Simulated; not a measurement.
# Ir6TaZr, PBE with spin-orbit coupling: a self-consistent calculation at fixed positions

Program: an electronic-structure code (development build), plane waves with its own PAW datasets. The cell is a crystal's, with a point defect. It was generated, and needn't be a real material.

## Input

Lengths are in Å, energies in eV and positions fractional. Keys for the starting density, mixing and convergence are left out.

```yaml
crystal:
  lattice:
    - [2.606989, 4.776487, 0.13184]
    - [-2.788995, 4.881568, 0.102699]
    - [0.023288, 0.108216, 4.393802]
  atoms:
    - { symbol: Ir, position: [0.854354, 0.801006, 0.2429], spin: 1, spin_axis: [0.0053, 0.02462, 0.99968] }
    - { symbol: Ir, position: [0.159977, 0.679934, 0.736257], spin: 1, spin_axis: [0.0053, 0.02462, 0.99968] }
    - { symbol: Ir, position: [0.342809, 0.818128, 0.267275], spin: 1, spin_axis: [0.0053, 0.02462, 0.99968] }
    - { symbol: Ir, position: [0.200444, 0.151144, 0.756221], spin: 1, spin_axis: [0.0053, 0.02462, 0.99968] }
    - { symbol: Ir, position: [0.829596, 0.343104, 0.275239], spin: 1, spin_axis: [0.0053, 0.02462, 0.99968] }
    - { symbol: Ir, position: [0.657822, 0.161973, 0.710155], spin: 1, spin_axis: [0.0053, 0.02462, 0.99968] }
    - { symbol: Ta, position: [0.320713, 0.340837, 0.218964] }
    - { symbol: Zr, position: [0.677141, 0.648124, 0.741404] }
kpoints:
  mp_grid: { grid: [4, 4, 4], shift: [0.5, 0.5, 0.0] }
magnetization:
  noncollinear: true
  spin_orbit: true
scf:
  occupations: { method: fermi_dirac, width: 0.0113 }
hamiltonian:
  pseudopotentials: { kind: paw_fr }
  xc: pbe
basis:
  ecutwfc: 420
```

## Result

- Free energy: -85945.1067 eV per cell, -10743.1383 eV per atom (its zero depends on the PAW datasets)
- Energy extrapolated to zero smearing: -85945.1053 eV per cell
- Valence electrons: 127
- k-points at the start of the run: 64
- Spin: spinor wavefunctions, with every site's spin moment under 0.01 μB

Electrons near each atom are the smooth valence density's integral over a sphere (radii in Å: Ir 1.40, Ta 1.40, Zr 1.40). The spheres may overlap, only waves up to 11 Å⁻¹ are summed, and the values aren't ionic charges.

| Atom | Electrons |
|---|---|
| Ir 1 | 16.43 |
| Ir 2 | 16.43 |
| Ir 3 | 16.41 |
| Ir 4 | 16.37 |
| Ir 5 | 16.42 |
| Ir 6 | 16.39 |
| Ta 7 | 11.69 |
| Zr 8 | 10.79 |

Long-wave Fourier components of the smooth valence density, as its integral over the cell times exp(-iG·r), in electrons:

| h k l | d, Å | Re | Im |
|---|---|---|---|
| 1 1 0 | 4.822 | 1.69 | 0.92 |
| 0 1 0 | 4.786 | 1.07 | 2.58 |
| 1 0 0 | 4.631 | 3.19 | -2.44 |
| 0 0 1 | 4.390 | -5.42 | -0.84 |
| 1 1 1 | 3.329 | -11.8 | 0.80 |
| 0 1 1 | 3.257 | 7.04 | 5.54 |
| 1 0 1 | 3.241 | 7.89 | -5.88 |
| 0 1 -1 | 3.213 | -8.34 | -4.66 |
| 1 1 -1 | 3.169 | 3.38 | 0.97 |
| 1 0 -1 | 3.133 | -6.22 | -1.21 |
| 1 2 0 | 2.809 | -6.67 | 2.82 |
| 2 1 0 | 2.715 | -6.26 | 2.86 |
| 1 -1 0 | 2.696 | -7.60 | -6.58 |
| 2 2 0 | 2.411 | -25.6 | -0.95 |

This state isn't known to be the ground state.
